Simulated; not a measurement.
# CsIn3, PBE with spin-orbit coupling: a self-consistent calculation at fixed positions

Program: an electronic-structure code (development build), plane waves with its own PAW datasets. The cell is a known structure type with other elements put in, at an estimated volume, with no exact symmetry. It was generated, and needn't be a real material.

## Input

Lengths are in Å, energies in eV and positions fractional. Keys for the starting density, mixing and convergence are left out.

```yaml
crystal:
  lattice:
    - [5.04872875, -0.14071403, -0.08502746]
    - [-0.14071403, 4.97509098, -0.03102437]
    - [-0.08502746, -0.03102437, 4.88644438]
  atoms:
    - { symbol: Cs, position: [0.015635, 0.017504, 0.986255] }
    - { symbol: In, position: [0.016645, 0.497163, 0.448267] }
    - { symbol: In, position: [0.487641, 0.936052, 0.468323] }
    - { symbol: In, position: [0.496242, 0.52792, 0.053849] }
kpoints:
  mp_grid: { grid: [4, 4, 4], shift: [0.0, 0.5, 0.0] }
magnetization:
  noncollinear: true
  spin_orbit: true
scf:
  occupations: { method: gaussian, width: 0.0308 }
hamiltonian:
  pseudopotentials: { kind: paw_fr }
  xc: pbe
basis:
  ecutwfc: 420
```

## Result

- Free energy: -22472.9289 eV per cell, -5618.2322 eV per atom (its zero depends on the PAW datasets)
- Energy extrapolated to zero smearing: -22472.9278 eV per cell
- Valence electrons: 48
- k-points at the start of the run: 32
- Spin: spinor wavefunctions, with every site's spin moment under 0.01 μB

Electrons near each atom are the smooth valence density's integral over a sphere (radii in Å: Cs 1.40, In 1.40). The spheres may overlap, only waves up to 11 Å⁻¹ are summed, and the values aren't ionic charges.

| Atom | Electrons |
|---|---|
| Cs 1 | 6.78 |
| In 2 | 11.40 |
| In 3 | 11.42 |
| In 4 | 11.42 |

Long-wave Fourier components of the smooth valence density, as its integral over the cell times exp(-iG·r), in electrons:

| h k l | d, Å | Re | Im |
|---|---|---|---|
| 1 0 0 | 5.040 | -4.65 | -2.72 |
| 0 1 0 | 4.969 | -5.29 | 5.02 |
| 0 0 1 | 4.884 | -4.45 | -8.23 |
| 1 -1 0 | 3.643 | -4.28 | 5.63 |
| 1 0 -1 | 3.570 | -3.41 | -1.23 |
| 0 1 -1 | 3.508 | -4.82 | -6.42 |
| 0 1 1 | 3.459 | -2.51 | 2.14 |
| 1 0 1 | 3.448 | -4.30 | 3.03 |
| 1 1 0 | 3.443 | -3.79 | -5.22 |
| 1 -1 -1 | 2.941 | 22.2 | -3.32 |
| 1 -1 1 | 2.900 | 24.3 | -0.14 |
| 1 1 -1 | 2.859 | 23.1 | -0.34 |
| 1 1 1 | 2.771 | 20.9 | 2.49 |
| 2 0 0 | 2.520 | 20.6 | -0.40 |

This state isn't known to be the ground state.
